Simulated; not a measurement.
# O4H4Sm4, PBE: a self-consistent calculation at fixed positions

Program: an electronic-structure code (development build), plane waves with its own PAW datasets. The cell is a known structure type with other elements put in, at an estimated volume. It was generated, and needn't be a real material.

## Input

Lengths are in Å, energies in eV and positions fractional. Keys for the starting density, mixing and convergence are left out.

```yaml
crystal:
  lattice:
    - [4.9266858, 0.0, 6.09580684]
    - [0.0, 3.67329641, 0.0]
    - [2.2066542, 0.0, -6.09580684]
  atoms:
    - { symbol: O, position: [0.2, 0.25, 0.964] }
    - { symbol: O, position: [0.7, 0.25, 0.464] }
    - { symbol: O, position: [0.3, 0.75, 0.536] }
    - { symbol: O, position: [0.8, 0.75, 0.036] }
    - { symbol: H, position: [0.231, 0.25, 0.842] }
    - { symbol: H, position: [0.731, 0.25, 0.342] }
    - { symbol: H, position: [0.269, 0.75, 0.658] }
    - { symbol: H, position: [0.769, 0.75, 0.158] }
    - { symbol: Sm, position: [0.0705, 0.25, 0.2495], spin: 5.0 }
    - { symbol: Sm, position: [0.5705, 0.25, 0.7495], spin: 5.0 }
    - { symbol: Sm, position: [0.4295, 0.75, 0.2505], spin: 5.0 }
    - { symbol: Sm, position: [0.9295, 0.75, 0.7505], spin: 5.0 }
kpoints:
  mp_grid: { grid: [3, 5, 3], shift: [0.5, 0.0, 0.0] }
magnetization:
  spin_polarized: true
scf:
  occupations: { method: fermi_dirac }
hamiltonian:
  pseudopotentials: { kind: paw }
  xc: pbe
total_charge: -1
basis:
  ecutwfc: 420
```

## Result

- Free energy: -35304.2805 eV per cell, -2942.0234 eV per atom (its zero depends on the PAW datasets)
- Energy extrapolated to zero smearing: -35303.8806 eV per cell
- Valence electrons: 93
- k-points at the start of the run: 15
- Spin: collinear
- Total spin moment of the cell: about 26.2 μB

Electrons near each atom are the smooth valence density's integral over a sphere (radii in Å: O 0.95, H 0.66, Sm 1.40). The spheres may overlap, only waves up to 11 Å⁻¹ are summed, and the values aren't ionic charges. The spin moments are the program's own, from other spheres that don't overlap.

| Atom | Electrons | Spin moment, μB |
|---|---|---|
| O 1 | 5.89 | 0.00 |
| O 2 | 5.89 | 0.00 |
| O 3 | 5.89 | 0.00 |
| O 4 | 5.89 | 0.00 |
| H 5 | 1.14 | 0.00 |
| H 6 | 1.14 | 0.00 |
| H 7 | 1.14 | 0.00 |
| H 8 | 1.14 | 0.00 |
| Sm 9 | 13.99 | 5.71 |
| Sm 10 | 13.99 | 5.71 |
| Sm 11 | 13.99 | 5.71 |
| Sm 12 | 13.99 | 5.71 |

Long-wave Fourier components of the smooth valence density, as its integral over the cell times exp(-iG·r), in electrons:

| h k l | d, Å | Re | Im |
|---|---|---|---|
| 1 0 -1 | 6.096 | 22.6 | 0.00 |
| 1 0 1 | 3.481 | -4.94 | 0.00 |
| 2 0 0 | 3.354 | 6.93 | 0.00 |
| 1 1 -1 | 3.146 | 13.4 | 0.00 |
| 1 -1 -1 | 3.146 | -13.4 | 0.00 |
| 2 0 -2 | 3.048 | -39.8 | 0.00 |
| 0 0 2 | 2.774 | -18.0 | 0.00 |
| 3 0 -1 | 2.590 | 19.8 | 0.00 |
| 1 1 1 | 2.527 | -40.8 | 0.00 |
| 1 -1 1 | 2.527 | 40.8 | 0.00 |
| 2 1 0 | 2.477 | -31.6 | 0.00 |
| 2 -1 0 | 2.477 | 31.6 | 0.00 |
| 2 1 -2 | 2.346 | 19.9 | 0.00 |
| 2 -1 -2 | 2.346 | -19.9 | 0.00 |

This state isn't known to be the ground state. An open f shell has many self-consistent states, and a run often ends in a higher one.
